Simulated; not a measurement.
# Re4O10, r2SCAN: a self-consistent calculation at fixed positions

Program: an electronic-structure code (development build), plane waves with its own PAW datasets. The cell is a known structure type with other elements put in, at an estimated volume. It was generated, and needn't be a real material.

## Input

Lengths are in Å, energies in eV and positions fractional. Keys for the starting density, mixing and convergence are left out.

```yaml
crystal:
  lattice:
    - [0.0, 4.34431736, 0.0]
    - [5.7442741, -2.17215817, 0.0]
    - [1.18472084, 0.0, -4.78367302]
  atoms:
    - { symbol: Re, position: [0.37874, 0.27568, 0.72023] }
    - { symbol: Re, position: [0.10306, 0.72432, 0.77977] }
    - { symbol: Re, position: [0.62126, 0.72432, 0.27977] }
    - { symbol: Re, position: [0.89694, 0.27568, 0.22023] }
    - { symbol: O, position: [0.377, 0.5942, 0.6248] }
    - { symbol: O, position: [0.7828, 0.4058, 0.8752] }
    - { symbol: O, position: [0.623, 0.4058, 0.3752] }
    - { symbol: O, position: [0.2172, 0.5942, 0.1248] }
    - { symbol: O, position: [0.8118, 0.7942, 0.949] }
    - { symbol: O, position: [0.0176, 0.2058, 0.551] }
    - { symbol: O, position: [0.1882, 0.2058, 0.051] }
    - { symbol: O, position: [0.9824, 0.7942, 0.449] }
    - { symbol: O, position: [0.4194, 0.0, 0.75] }
    - { symbol: O, position: [0.5806, 0.0, 0.25] }
kpoints:
  mp_grid: { grid: [5, 3, 4], shift: [0.5, 0.5, 0.5] }
magnetization:
  spin_polarized: false
scf:
  occupations: { method: fermi_dirac }
  lower_state_search: "off"
hamiltonian:
  pseudopotentials: { kind: paw }
  xc: r2scan
basis:
  ecutwfc: 500
```

## Result

- Free energy: -49195.4313 eV per cell, -3513.9594 eV per atom (its zero depends on the PAW datasets)
- Energy extrapolated to zero smearing: -49195.3543 eV per cell
- Valence electrons: 120
- k-points at the start of the run: 30
- Spin: not polarised

Electrons near each atom are the smooth valence density's integral over a sphere (radii in Å: Re 1.40, O 0.95). The spheres may overlap, only waves up to 11 Å⁻¹ are summed, and the values aren't ionic charges.

| Atom | Electrons |
|---|---|
| Re 1 | 16.37 |
| Re 2 | 16.37 |
| Re 3 | 16.37 |
| Re 4 | 16.37 |
| O 5 | 6.12 |
| O 6 | 6.12 |
| O 7 | 6.12 |
| O 8 | 6.12 |
| O 9 | 6.15 |
| O 10 | 6.15 |
| O 11 | 6.15 |
| O 12 | 6.15 |
| O 13 | 6.14 |
| O 14 | 6.14 |

Long-wave Fourier components of the smooth valence density, as the integral over the cell of the density times exp(-iG·r), in electrons:

| h k l | d, Å | Re | Im |
|---|---|---|---|
| 0 1 0 | 5.576 | -9.02 | 0.00 |
| 1 0 0 | 4.048 | 1.40 | 0.00 |
| 1 -1 0 | 4.048 | 1.40 | 0.00 |
| 1 0 1 | 3.232 | 28.0 | 0.00 |
| 1 -1 -1 | 3.232 | -28.0 | 0.00 |
| 1 0 -1 | 2.965 | -15.5 | 0.00 |
| 1 -1 1 | 2.965 | 15.5 | 0.00 |
| 1 1 0 | 2.824 | -2.64 | 0.00 |
| 1 -2 0 | 2.824 | -2.64 | 0.00 |
| 0 2 0 | 2.788 | -27.9 | 0.00 |
| 1 1 1 | 2.654 | -22.7 | 0.00 |
| 1 -2 -1 | 2.654 | 22.7 | 0.00 |
| 0 1 2 | 2.419 | -9.85 | 0.00 |
| 0 0 2 | 2.392 | -18.6 | 0.00 |

This state isn't known to be the ground state.
